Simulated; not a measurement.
# Ca3Au4Pb2, PBE: a self-consistent calculation at fixed positions

Program: an electronic-structure code (development build), plane waves with its own PAW datasets. The cell is a crystal's, with a point defect. It was generated, and needn't be a real material.

## Input

Lengths are in Å, energies in eV and positions fractional. Keys for the starting density, mixing and convergence are left out.

```yaml
crystal:
  lattice:
    - [8.139076, 0.050455, -0.021018]
    - [0.050455, 8.213808, -0.054463]
    - [-0.010003, -0.02592, 3.858183]
  atoms:
    - { symbol: Ca, position: [0.194871, 0.67534, 0.499258] }
    - { symbol: Ca, position: [0.831282, 0.334231, 0.478311] }
    - { symbol: Ca, position: [0.666319, 0.829632, 0.490789] }
    - { symbol: Au, position: [0.609665, 0.108714, 0.000684] }
    - { symbol: Au, position: [0.885365, 0.627889, 0.98498] }
    - { symbol: Au, position: [0.37865, 0.881365, 0.998527] }
    - { symbol: Au, position: [0.122774, 0.375361, 0.007338] }
    - { symbol: Pb, position: [0.007843, 0.007538, 0.983246] }
    - { symbol: Pb, position: [0.499585, 0.513605, 0.99616] }
kpoints:
  mp_grid: { grid: [3, 3, 5], shift: [0.5, 0.5, 0.5] }
magnetization:
  spin_polarized: false
scf:
  occupations: { method: fermi_dirac }
  lower_state_search: "off"
hamiltonian:
  pseudopotentials: { kind: paw }
  xc: pbe
basis:
  ecutwfc: 420
```

## Result

- Free energy: -81865.2006 eV per cell, -9096.1334 eV per atom (its zero depends on the PAW datasets)
- Energy extrapolated to zero smearing: -81865.1217 eV per cell
- Valence electrons: 134
- k-points at the start of the run: 23
- Spin: not polarised

Electrons near each atom are the smooth valence density's integral over a sphere (radii in Å: Ca 1.40, Au 1.40, Pb 1.40). The spheres may overlap, only waves up to 11 Å⁻¹ are summed, and the values aren't ionic charges.

| Atom | Electrons |
|---|---|
| Ca 1 | 8.44 |
| Ca 2 | 8.40 |
| Ca 3 | 8.44 |
| Au 4 | 17.80 |
| Au 5 | 17.82 |
| Au 6 | 17.85 |
| Au 7 | 17.77 |
| Pb 8 | 11.94 |
| Pb 9 | 11.97 |

Long-wave Fourier components of the smooth valence density, as its integral over the cell times exp(-iG·r), in electrons:

| h k l | d, Å | Re | Im |
|---|---|---|---|
| 0 1 0 | 8.213 | -2.34 | 9.70 |
| 1 0 0 | 8.139 | 2.44 | 4.82 |
| 1 1 0 | 5.817 | -12.9 | -2.48 |
| 1 -1 0 | 5.746 | -23.1 | 8.61 |
| 0 2 0 | 4.106 | 11.7 | 3.91 |
| 2 0 0 | 4.069 | 12.6 | -5.25 |
| 0 0 1 | 3.858 | 54.7 | 0.61 |
| 1 2 0 | 3.684 | 17.6 | -2.96 |
| 2 1 0 | 3.664 | -20.3 | -8.88 |
| 1 -2 0 | 3.648 | -25.9 | -0.91 |
| 2 -1 0 | 3.628 | 26.8 | -0.41 |
| 0 1 -1 | 3.510 | 6.21 | -5.12 |
| 1 0 -1 | 3.493 | -2.38 | -7.41 |
| 1 0 1 | 3.479 | -2.48 | -5.59 |

This state isn't known to be the ground state.
